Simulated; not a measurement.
# WFeBa2O6, B3LYP: a self-consistent calculation at fixed positions

Program: an electronic-structure code (development build), plane waves with its own PAW datasets. The cell is strained, with displaced atoms. It was generated, and needn't be a real material.

## Input

Lengths are in Å, energies in eV and positions fractional. Keys for the starting density, mixing and convergence are left out.

```yaml
crystal:
  lattice:
    - [-2.830943, 2.83513, 3.992603]
    - [2.824113, -2.822747, 3.978994]
    - [2.829786, 2.821589, -3.983832]
  atoms:
    - { symbol: W, position: [0.993239, 0.987348, 0.996156] }
    - { symbol: Fe, position: [0.485132, 0.500307, 0.98071] }
    - { symbol: Ba, position: [0.752409, 0.237976, 0.491276] }
    - { symbol: Ba, position: [0.250396, 0.730049, 0.51164] }
    - { symbol: O, position: [0.269855, 0.275052, 0.491282] }
    - { symbol: O, position: [0.228736, 0.729784, 0.959424] }
    - { symbol: O, position: [0.743673, 0.773106, 0.504826] }
    - { symbol: O, position: [0.748004, 0.234232, 0.987759] }
    - { symbol: O, position: [0.251828, 0.224681, 0.020194] }
    - { symbol: O, position: [0.761866, 0.76926, 0.000975] }
kpoints:
  mp_grid: { grid: [2, 2, 3], shift: [0, 0, 0] }
magnetization:
  spin_polarized: false
scf:
  occupations: { method: fermi_dirac }
hamiltonian:
  pseudopotentials: { kind: paw }
  xc: b3lyp
basis:
  ecutwfc: 420
```

## Result

The hybrid ran on the mesh above. Its free energy and density were then corrected to a 4×4×5 mesh, by adding the change that a BLYP run showed between the two meshes.

- Free energy: -30239.3221 eV per cell, -3023.9322 eV per atom (its zero depends on the PAW datasets)
- Valence electrons: 86
- k-points at the start of the run: 8
- Spin: not polarised

Electrons near each atom are the smooth valence density's integral over a sphere (radii in Å: W 1.40, Fe 1.40, Ba 1.40, O 0.95). The spheres may overlap, only waves up to 11 Å⁻¹ are summed, and the values aren't ionic charges.

| Atom | Electrons |
|---|---|
| W 1 | 13.43 |
| Fe 2 | 15.89 |
| Ba 3 | 7.43 |
| Ba 4 | 7.46 |
| O 5 | 5.80 |
| O 6 | 5.81 |
| O 7 | 5.77 |
| O 8 | 5.77 |
| O 9 | 5.81 |
| O 10 | 5.86 |

Long-wave Fourier components of the smooth valence density, as its integral over the cell times exp(-iG·r), in electrons:

| h k l | d, Å | Re | Im |
|---|---|---|---|
| 1 0 0 | 4.620 | -3.29 | -0.81 |
| 1 0 -1 | 4.615 | -2.33 | 0.50 |
| 0 1 0 | 4.608 | -2.56 | 0.75 |
| 0 1 -1 | 4.606 | 1.12 | 2.30 |
| 1 -1 0 | 4.000 | 21.8 | 2.95 |
| 0 0 1 | 3.998 | 21.6 | 2.79 |
| 1 1 -1 | 3.986 | 22.0 | -2.89 |
| 1 -1 1 | 2.828 | 14.7 | -1.68 |
| 2 0 -1 | 2.828 | 14.8 | 0.59 |
| 1 -1 -1 | 2.827 | 15.2 | -0.31 |
| 1 1 0 | 2.824 | 15.0 | 5.88 |
| 1 1 -2 | 2.821 | 15.3 | -0.83 |
| 0 2 -1 | 2.818 | 14.8 | -3.33 |
| 2 -1 0 | 2.414 | -6.94 | -1.89 |

This state isn't known to be the ground state.
